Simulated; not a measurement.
# C2ONH7, a composed functional: a self-consistent calculation at fixed positions

Program: an electronic-structure code (development build), plane waves with its own PAW datasets. The system is an isolated atom, molecule or cluster in a periodic box.

## Input

Lengths are in Å, energies in eV and positions fractional. Keys for the starting density, mixing and convergence are left out.

```yaml
crystal:
  lattice:
    - [11.036108, 0.0, 0.0]
    - [0.0, 11.419025, 0.0]
    - [0.0, 0.0, 11.371542]
  atoms:
    - { symbol: C, position: [0.446251811, 0.475019535, 0.510990556] }
    - { symbol: O, position: [0.372031013, 0.501093114, 0.407128541] }
    - { symbol: "N", position: [0.466430935, 0.58169226, 0.567579569] }
    - { symbol: C, position: [0.572808314, 0.42282693, 0.458993799] }
    - { symbol: H, position: [0.408624383, 0.403196711, 0.575177963] }
    - { symbol: H, position: [0.408777625, 0.550440263, 0.361056974] }
    - { symbol: H, position: [0.515899928, 0.640444403, 0.5102262] }
    - { symbol: H, position: [0.530067354, 0.554762108, 0.638943026] }
    - { symbol: H, position: [0.627968987, 0.496750613, 0.429379148] }
    - { symbol: H, position: [0.548817665, 0.359555597, 0.3865349] }
    - { symbol: H, position: [0.612180307, 0.385601152, 0.529757685] }
kpoints:
  mp_grid: { grid: [1, 1, 1], shift: [0.0, 0.0, 0.0] }
magnetization:
  spin_polarized: false
scf:
  occupations: { method: fermi_dirac }
  lower_state_search: "off"
hamiltonian:
  pseudopotentials: { kind: paw }
  xc: { exchange: r2scan, correlation: pbesol }
basis:
  ecutwfc: 500
```

## Result

- Free energy: -1573.3970 eV per cell, -143.0361 eV per atom (its zero depends on the PAW datasets)
- Energy extrapolated to zero smearing: -1573.3970 eV per cell
- Valence electrons: 26
- k-points at the start of the run: 1
- Spin: not polarised

Electrons near each atom are the smooth valence density's integral over a sphere (radii in Å: C 1.06, O 0.95, N 1.02, H 0.66). The spheres may overlap, only waves up to 11 Å⁻¹ are summed, and the values aren't ionic charges.

| Atom | Electrons |
|---|---|
| C 1 | 4.72 |
| O 2 | 6.07 |
| N 3 | 5.43 |
| C 4 | 4.61 |
| H 5 | 0.80 |
| H 6 | 1.36 |
| H 7 | 0.86 |
| H 8 | 0.82 |
| H 9 | 0.88 |
| H 10 | 0.84 |
| H 11 | 1.00 |

Long-wave Fourier components of the smooth valence density, as its integral over the cell times exp(-iG·r), in electrons:

| h k l | d, Å | Re | Im |
|---|---|---|---|
| 0 1 0 | 11.419 | -22.9 | -0.57 |
| 0 0 1 | 11.371 | -22.6 | -2.34 |
| 1 0 0 | 11.036 | -21.6 | -4.21 |
| 0 1 1 | 8.058 | 18.1 | 3.04 |
| 0 1 -1 | 8.058 | 21.5 | -1.75 |
| 1 1 0 | 7.936 | 20.4 | 4.49 |
| 1 -1 0 | 7.936 | 17.3 | 4.12 |
| 1 0 1 | 7.920 | 17.5 | 4.39 |
| 1 0 -1 | 7.920 | 20.1 | 2.24 |
| 1 1 1 | 6.508 | -14.7 | -5.15 |
| 1 1 -1 | 6.508 | -20.9 | -2.24 |
| 1 -1 1 | 6.508 | -15.2 | -4.01 |
| 1 -1 -1 | 6.508 | -14.8 | -2.28 |
| 0 2 0 | 5.710 | 15.4 | 0.73 |

This state isn't known to be the ground state.
